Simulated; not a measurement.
# O6Ti2HgTl, r2SCAN: a self-consistent calculation at fixed positions

Program: an electronic-structure code (development build), plane waves with its own PAW datasets. The cell is a crystal's, with a point defect. It was generated, and needn't be a real material.

## Input

Lengths are in Å, energies in eV and positions fractional. Keys for the starting density, mixing and convergence are left out.

```yaml
crystal:
  lattice:
    - [2.675395, 4.66516, -0.017684]
    - [-2.711341, 4.685914, -0.000788]
    - [-2.713606, 1.559894, 4.560654]
  atoms:
    - { symbol: O, position: [0.637962, 0.122576, 0.721097] }
    - { symbol: O, position: [0.292658, 0.819595, 0.840168] }
    - { symbol: O, position: [0.856189, 0.450981, 0.735918] }
    - { symbol: O, position: [0.70655, 0.06798, 0.265958] }
    - { symbol: O, position: [0.352699, 0.874974, 0.254754] }
    - { symbol: O, position: [0.219242, 0.458998, 0.302316] }
    - { symbol: Ti, position: [0.97031, 0.006284, 0.013682], spin: 1.0 }
    - { symbol: Ti, position: [0.476568, 0.020731, 0.484379], spin: 1.0 }
    - { symbol: Hg, position: [0.254753, 0.48888, 0.76777] }
    - { symbol: Tl, position: [0.732317, 0.497912, 0.273095] }
kpoints:
  mp_grid: { grid: [4, 5, 4], shift: [0.5, 0.5, 0.5] }
magnetization:
  spin_polarized: true
scf:
  occupations: { method: fermi_dirac }
hamiltonian:
  pseudopotentials: { kind: paw }
  xc: r2scan
total_charge: 2
basis:
  ecutwfc: 500
```

## Result

- Free energy: -33732.8924 eV per cell, -3373.2892 eV per atom (its zero depends on the PAW datasets)
- Energy extrapolated to zero smearing: -33732.8365 eV per cell
- Valence electrons: 91
- k-points at the start of the run: 40
- Spin: collinear
- Total spin moment of the cell: about -0.9 μB

Electrons near each atom are the smooth valence density's integral over a sphere (radii in Å: O 0.95, Ti 1.40, Hg 1.40, Tl 1.40). The spheres may overlap, only waves up to 11 Å⁻¹ are summed, and the values aren't ionic charges. The spin moments are the program's own, from other spheres that don't overlap.

| Atom | Electrons | Spin moment, μB |
|---|---|---|
| O 1 | 5.63 | -0.24 |
| O 2 | 5.57 | -0.27 |
| O 3 | 5.63 | -0.11 |
| O 4 | 5.72 | -0.04 |
| O 5 | 5.69 | -0.11 |
| O 6 | 5.70 | -0.08 |
| Ti 7 | 11.44 | 0.03 |
| Ti 8 | 12.22 | 0.02 |
| Hg 9 | 18.39 | -0.11 |
| Tl 10 | 11.05 | 0.00 |

Long-wave Fourier components of the smooth valence density, as its integral over the cell times exp(-iG·r), in electrons:

| h k l | d, Å | Re | Im |
|---|---|---|---|
| 0 0 1 | 4.555 | -0.59 | 4.20 |
| 0 1 1 | 4.435 | 3.98 | -6.56 |
| 1 1 0 | 4.429 | 2.15 | 9.32 |
| 1 0 0 | 4.394 | -6.73 | -7.39 |
| 1 0 -1 | 3.859 | 0.59 | -5.46 |
| 0 1 0 | 3.857 | -2.27 | -2.88 |
| 1 1 1 | 3.851 | 3.16 | 1.04 |
| 0 1 2 | 2.765 | 23.6 | -2.74 |
| 1 1 -1 | 2.764 | 27.2 | -1.11 |
| 1 0 1 | 2.744 | 23.9 | 0.37 |
| 1 2 1 | 2.707 | 20.5 | -1.09 |
| 1 -1 -1 | 2.693 | 20.1 | 7.22 |
| 2 1 0 | 2.689 | 20.8 | 0.42 |
| 1 0 -2 | 2.364 | -3.55 | 5.85 |

This state isn't known to be the ground state.
